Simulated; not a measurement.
# O4N4Nb4, r2SCAN +U: a self-consistent calculation at fixed positions

Program: an electronic-structure code (development build), plane waves with its own PAW datasets. The cell is strained, with displaced atoms. It was generated, and needn't be a real material.

## Input

Lengths are in Å, energies in eV and positions fractional. Keys for the starting density, mixing and convergence are left out.

```yaml
crystal:
  lattice:
    - [5.066777, -0.064442, 0.016606]
    - [-0.065259, 5.070938, -0.024985]
    - [-0.923164, -0.013411, 5.084839]
  atoms:
    - { symbol: O, position: [0.073327, 0.38154, 0.373999] }
    - { symbol: O, position: [0.900793, 0.810542, 0.137343] }
    - { symbol: O, position: [0.94507, 0.686115, 0.627919] }
    - { symbol: O, position: [0.084487, 0.173226, 0.81066] }
    - { symbol: "N", position: [0.412052, 0.759865, 0.47609] }
    - { symbol: "N", position: [0.585629, 0.244243, 0.988257] }
    - { symbol: "N", position: [0.561878, 0.288303, 0.49812] }
    - { symbol: "N", position: [0.4277, 0.764714, 0.99081] }
    - { symbol: Nb, position: [0.244504, 0.073866, 0.190386] }
    - { symbol: Nb, position: [0.726055, 0.551881, 0.286866] }
    - { symbol: Nb, position: [0.688281, 0.971996, 0.791841] }
    - { symbol: Nb, position: [0.315012, 0.428586, 0.703912] }
kpoints:
  mp_grid: { grid: [4, 4, 4], shift: [0.5, 0.0, 0.0] }
magnetization:
  spin_polarized: false
scf:
  occupations: { method: gaussian, width: 0.0273 }
  lower_state_search: "off"
hamiltonian:
  pseudopotentials: { kind: paw }
  xc: r2scan
  hubbard:
    projectors: atomic
    sites: [{ species: Nb, l: d, u: 4.21, j: 0.99 }]
basis:
  ecutwfc: 500
```

## Result

- Free energy: -22061.1178 eV per cell, -1838.4265 eV per atom (its zero depends on the PAW datasets)
- Energy extrapolated to zero smearing: -22061.1178 eV per cell
- Valence electrons: 96
- k-points at the start of the run: 32
- Spin: not polarised

Electrons near each atom are the smooth valence density's integral over a sphere (radii in Å: O 0.95, N 1.02, Nb 1.40). The spheres may overlap, only waves up to 11 Å⁻¹ are summed, and the values aren't ionic charges.

| Atom | Electrons |
|---|---|
| O 1 | 5.90 |
| O 2 | 5.90 |
| O 3 | 5.73 |
| O 4 | 5.85 |
| N 5 | 4.88 |
| N 6 | 5.20 |
| N 7 | 5.16 |
| N 8 | 4.96 |
| Nb 9 | 11.31 |
| Nb 10 | 12.18 |
| Nb 11 | 11.84 |
| Nb 12 | 12.27 |

Eigenvalues of the Hubbard occupation matrices (for one spin):

- Nb 9 4d: 0.40 0.42 0.54 0.59 0.63
- Nb 10 4d: 0.45 0.47 0.57 0.60 0.68
- Nb 11 4d: 0.44 0.47 0.57 0.60 0.67
- Nb 12 4d: 0.48 0.50 0.58 0.63 0.65

Long-wave Fourier components of the smooth valence density, as the integral over the cell of the density times exp(-iG·r), in electrons:

| h k l | d, Å | Re | Im |
|---|---|---|---|
| 0 0 1 | 5.088 | -1.02 | 1.17 |
| 0 1 0 | 5.069 | -1.58 | -1.96 |
| 1 0 0 | 4.987 | -5.33 | -0.48 |
| 1 0 -1 | 3.922 | -3.33 | 5.51 |
| 0 1 -1 | 3.609 | 11.9 | -3.40 |
| 1 -1 0 | 3.604 | 10.8 | -2.10 |
| 0 1 1 | 3.574 | 19.0 | 3.30 |
| 1 1 0 | 3.508 | -11.0 | 1.33 |
| 1 0 1 | 3.285 | -0.06 | -2.02 |
| 1 -1 -1 | 3.123 | 22.4 | 0.71 |
| 1 1 -1 | 3.082 | 22.6 | -2.84 |
| 1 -1 1 | 2.787 | -14.8 | -0.78 |
| 1 1 1 | 2.727 | -15.8 | 0.10 |
| 0 0 2 | 2.544 | -10.1 | -0.91 |

This state isn't known to be the ground state.
